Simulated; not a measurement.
# I12Al2Sb2Cl, BLYP: a self-consistent calculation at fixed positions

Program: an electronic-structure code (development build), plane waves with its own PAW datasets. The cell is a crystal's, with a point defect. It was generated, and needn't be a real material.

## Input

Lengths are in Å, energies in eV and positions fractional. Keys for the starting density, mixing and convergence are left out.

```yaml
crystal:
  lattice:
    - [5.00349, 6.855442, 6.804012]
    - [4.732332, -6.298818, 6.425042]
    - [3.612173, -0.109236, -6.522379]
  atoms:
    - { symbol: I, position: [0.451689, 0.790098, 0.940539] }
    - { symbol: I, position: [0.220992, 0.553251, 0.073618] }
    - { symbol: I, position: [0.543759, 0.227927, 0.069798] }
    - { symbol: I, position: [0.776447, 0.466617, 0.936186] }
    - { symbol: Al, position: [0.202762, 0.226941, 0.377621] }
    - { symbol: Al, position: [0.799997, 0.830221, 0.674955] }
    - { symbol: Sb, position: [0.225223, 0.788861, 0.029528] }
    - { symbol: Sb, position: [0.800027, 0.196744, 0.993485] }
    - { symbol: I, position: [0.280623, 0.006413, 0.446858] }
    - { symbol: I, position: [0.026985, 0.736907, 0.567715] }
    - { symbol: I, position: [0.694843, 0.019539, 0.556344] }
    - { symbol: I, position: [0.027939, 0.293559, 0.510675] }
    - { symbol: I, position: [0.400684, 0.376913, 0.594068] }
    - { symbol: I, position: [0.627655, 0.634371, 0.464031] }
    - { symbol: I, position: [0.153053, 0.142547, 0.967875] }
    - { symbol: I, position: [0.837316, 0.842782, 0.997792] }
    - { symbol: Cl, position: [0.960647, 0.902197, 0.390865] }
kpoints:
  mp_grid: { grid: [2, 2, 3], shift: [0.5, 0.5, 0.0] }
magnetization:
  spin_polarized: false
scf:
  occupations: { method: fermi_dirac, width: 0.0196 }
  lower_state_search: "off"
hamiltonian:
  pseudopotentials: { kind: paw }
  xc: blyp
total_charge: 1
basis:
  ecutwfc: 420
```

## Result

- Free energy: -105544.6661 eV per cell, -6208.5098 eV per atom (its zero depends on the PAW datasets)
- Energy extrapolated to zero smearing: -105544.6661 eV per cell
- Valence electrons: 246
- k-points at the start of the run: 6
- Spin: not polarised

Electrons near each atom are the smooth valence density's integral over a sphere (radii in Å: I 1.40, Al 1.40, Sb 1.40, Cl 1.28). The spheres may overlap, only waves up to 11 Å⁻¹ are summed, and the values aren't ionic charges.

| Atom | Electrons |
|---|---|
| I 1 | 15.04 |
| I 2 | 15.12 |
| I 3 | 14.99 |
| I 4 | 15.01 |
| Al 5 | 2.37 |
| Al 6 | 2.54 |
| Sb 7 | 12.99 |
| Sb 8 | 12.76 |
| I 9 | 15.19 |
| I 10 | 15.07 |
| I 11 | 15.19 |
| I 12 | 15.20 |
| I 13 | 15.07 |
| I 14 | 15.04 |
| I 15 | 15.07 |
| I 16 | 15.25 |
| Cl 17 | 6.24 |

Long-wave Fourier components of the smooth valence density, as its integral over the cell times exp(-iG·r), in electrons:

| h k l | d, Å | Re | Im |
|---|---|---|---|
| 1 0 0 | 10.173 | 5.28 | -2.84 |
| 0 1 0 | 9.561 | 13.0 | 4.76 |
| 1 1 0 | 7.452 | 11.4 | 4.23 |
| 0 0 1 | 6.775 | 19.4 | 8.73 |
| 1 0 -1 | 6.569 | 7.84 | 1.59 |
| 1 -1 0 | 6.566 | 6.15 | -3.72 |
| 1 1 -1 | 6.553 | 28.8 | 1.20 |
| 0 1 -1 | 6.389 | -4.39 | 5.69 |
| 2 0 0 | 5.086 | -26.1 | -8.19 |
| 1 0 1 | 5.017 | -15.5 | 2.31 |
| 0 1 1 | 4.941 | -3.86 | -2.13 |
| 2 1 -1 | 4.915 | 2.69 | -2.34 |
| 0 2 0 | 4.780 | -29.2 | 3.80 |
| 2 0 -1 | 4.774 | -29.4 | 9.82 |

This state isn't known to be the ground state.
